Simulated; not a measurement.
# NaO2Ni, a composed functional: a self-consistent calculation at fixed positions

Program: an electronic-structure code (development build), plane waves with its own PAW datasets. The cell is a known structure type with other elements put in, at an estimated volume. It was generated, and needn't be a real material.

## Input

Lengths are in Å, energies in eV and positions fractional. Keys for the starting density, mixing and convergence are left out.

```yaml
crystal:
  lattice:
    - [3.07475644, 0.0, 0.0]
    - [-1.53737873, 2.66281982, 0.0]
    - [0.0, -1.77521018, 5.1384901]
  atoms:
    - { symbol: Na, position: [0.0, 0.0, 0.0] }
    - { symbol: O, position: [0.234, 0.468, 0.702] }
    - { symbol: O, position: [0.766, 0.532, 0.298] }
    - { symbol: Ni, position: [0.5, 0.0, 0.5] }
kpoints:
  mp_grid: { grid: [7, 7, 4], shift: [0.0, 0.0, 0.0] }
magnetization:
  spin_polarized: false
scf:
  occupations: { method: fermi_dirac }
  lower_state_search: "off"
hamiltonian:
  pseudopotentials: { kind: paw }
  xc:
    exchange: { pbe: { weight: 1.0, kappa: 0.745, mu: 0.1552 } }
    correlation: lyp
basis:
  ecutwfc: 420
```

## Result

- Free energy: -8417.8576 eV per cell, -2104.4644 eV per atom (its zero depends on the PAW datasets)
- Energy extrapolated to zero smearing: -8417.7846 eV per cell
- Valence electrons: 39
- k-points at the start of the run: 60
- Spin: not polarised

Electrons near each atom are the smooth valence density's integral over a sphere (radii in Å: Na 1.40, O 0.95, Ni 1.38). The spheres may overlap, only waves up to 11 Å⁻¹ are summed, and the values aren't ionic charges.

| Atom | Electrons |
|---|---|
| Na 1 | 8.58 |
| O 2 | 5.59 |
| O 3 | 5.59 |
| Ni 4 | 17.82 |

Long-wave Fourier components of the smooth valence density, as its integral over the cell times exp(-iG·r), in electrons:

| h k l | d, Å | Re | Im |
|---|---|---|---|
| 0 0 1 | 5.138 | -11.4 | 0.00 |
| 0 1 -1 | 2.624 | -5.49 | 0.00 |
| 1 0 0 | 2.624 | -5.49 | 0.00 |
| 1 -1 0 | 2.624 | -5.49 | 0.00 |
| 0 0 2 | 2.569 | 12.1 | 0.00 |
| 1 -1 1 | 2.517 | 10.8 | 0.00 |
| 0 1 0 | 2.517 | 10.8 | 0.00 |
| 1 0 -1 | 2.517 | 10.8 | 0.00 |
| 0 1 -2 | 2.191 | 23.1 | 0.00 |
| 1 0 1 | 2.191 | 23.1 | 0.00 |
| 1 -1 -1 | 2.191 | 23.1 | 0.00 |
| 1 -1 2 | 2.015 | -2.31 | 0.00 |
| 0 1 1 | 2.015 | -2.31 | 0.00 |
| 1 0 -2 | 2.015 | -2.31 | 0.00 |

This state isn't known to be the ground state.
